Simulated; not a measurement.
# CrO2H, PBE +U with spin-orbit coupling: a self-consistent calculation at fixed positions

Program: an electronic-structure code (development build), plane waves with its own PAW datasets. The cell is strained, with displaced atoms. It was generated, and needn't be a real material.

## Input

Lengths are in Å, energies in eV and positions fractional. Keys for the starting density, mixing and convergence are left out.

```yaml
crystal:
  lattice:
    - [2.934852, -0.064621, -0.02245]
    - [-1.52339, 2.595945, 0.105766]
    - [-1.519667, 1.050168, 4.287397]
  atoms:
    - { symbol: Cr, position: [0.007566, 0.036894, 0.989116], spin: 3, spin_axis: [-0.32552, 0.22495, 0.91839] }
    - { symbol: O, position: [0.626978, 0.386774, 0.839397] }
    - { symbol: O, position: [0.45631, 0.581179, 0.280451] }
    - { symbol: H, position: [0.491782, 0.491424, 0.471054] }
kpoints:
  mp_grid: { grid: [7, 7, 4], shift: [0.5, 0.5, 0.0] }
magnetization:
  noncollinear: true
  spin_orbit: true
scf:
  occupations: { method: cold, width: 0.2463 }
hamiltonian:
  pseudopotentials: { kind: paw_fr }
  xc: pbe
  hubbard:
    projectors: all-electron-ortho-atomic
    sites: [{ species: Cr, l: d, u: 2.2, j: 0.57 }]
basis:
  ecutwfc: 420
```

## Result

- Free energy: -4526.8546 eV per cell, -1131.7137 eV per atom (its zero depends on the PAW datasets)
- Energy extrapolated to zero smearing: -4526.8546 eV per cell
- Valence electrons: 27
- k-points at the start of the run: 196
- Spin: spinor wavefunctions
- Total spin moment of the cell: about (0.2, 0.0, 3.0) μB

Electrons near each atom are the smooth valence density's integral over a sphere (radii in Å: Cr 1.40, O 0.95, H 0.66). The spheres may overlap, only waves up to 11 Å⁻¹ are summed, and the values aren't ionic charges. The spin moments are the program's own, under a smooth weight round each atom that overlaps its neighbours', so an atom can show some of a neighbour's spin and they needn't add up to the total.

| Atom | Electrons | Spin moment (x, y, z), μB |
|---|---|---|
| Cr 1 | 14.81 | 0.17, 0.03, 2.54 |
| O 2 | 5.97 | 0.05, 0.01, 0.73 |
| O 3 | 6.08 | 0.02, 0.00, 0.27 |
| H 4 | 1.61 | 0.01, 0.00, 0.10 |

Eigenvalues of the Hubbard occupation matrices (spin and orbital together):

- Cr 1 3d: 0.09 0.11 0.12 0.24 0.27 0.33 0.34 0.97 0.97 0.99

Long-wave Fourier components of the smooth valence density, as the integral over the cell of the density times exp(-iG·r), in electrons:

| h k l | d, Å | Re | Im |
|---|---|---|---|
| 0 0 1 | 4.236 | 12.1 | -0.15 |
| 1 -1 -1 | 2.565 | 1.22 | 0.94 |
| 0 1 0 | 2.471 | 1.06 | -2.55 |
| 1 0 0 | 2.463 | 1.17 | 1.35 |
| 0 1 1 | 2.435 | 11.4 | -2.09 |
| 1 -1 0 | 2.360 | 11.0 | 0.32 |
| 1 0 -1 | 2.305 | 10.5 | -0.64 |
| 0 0 2 | 2.118 | 2.76 | 5.37 |
| 1 -1 -2 | 2.059 | 3.00 | -1.58 |
| 1 0 1 | 1.988 | 3.74 | 2.67 |
| 0 1 -1 | 1.923 | 2.71 | -3.91 |
| 0 1 2 | 1.874 | 10.2 | -4.05 |
| 1 -1 1 | 1.771 | 8.93 | -2.03 |
| 1 0 -2 | 1.759 | 9.70 | 1.46 |

This state isn't known to be the ground state.
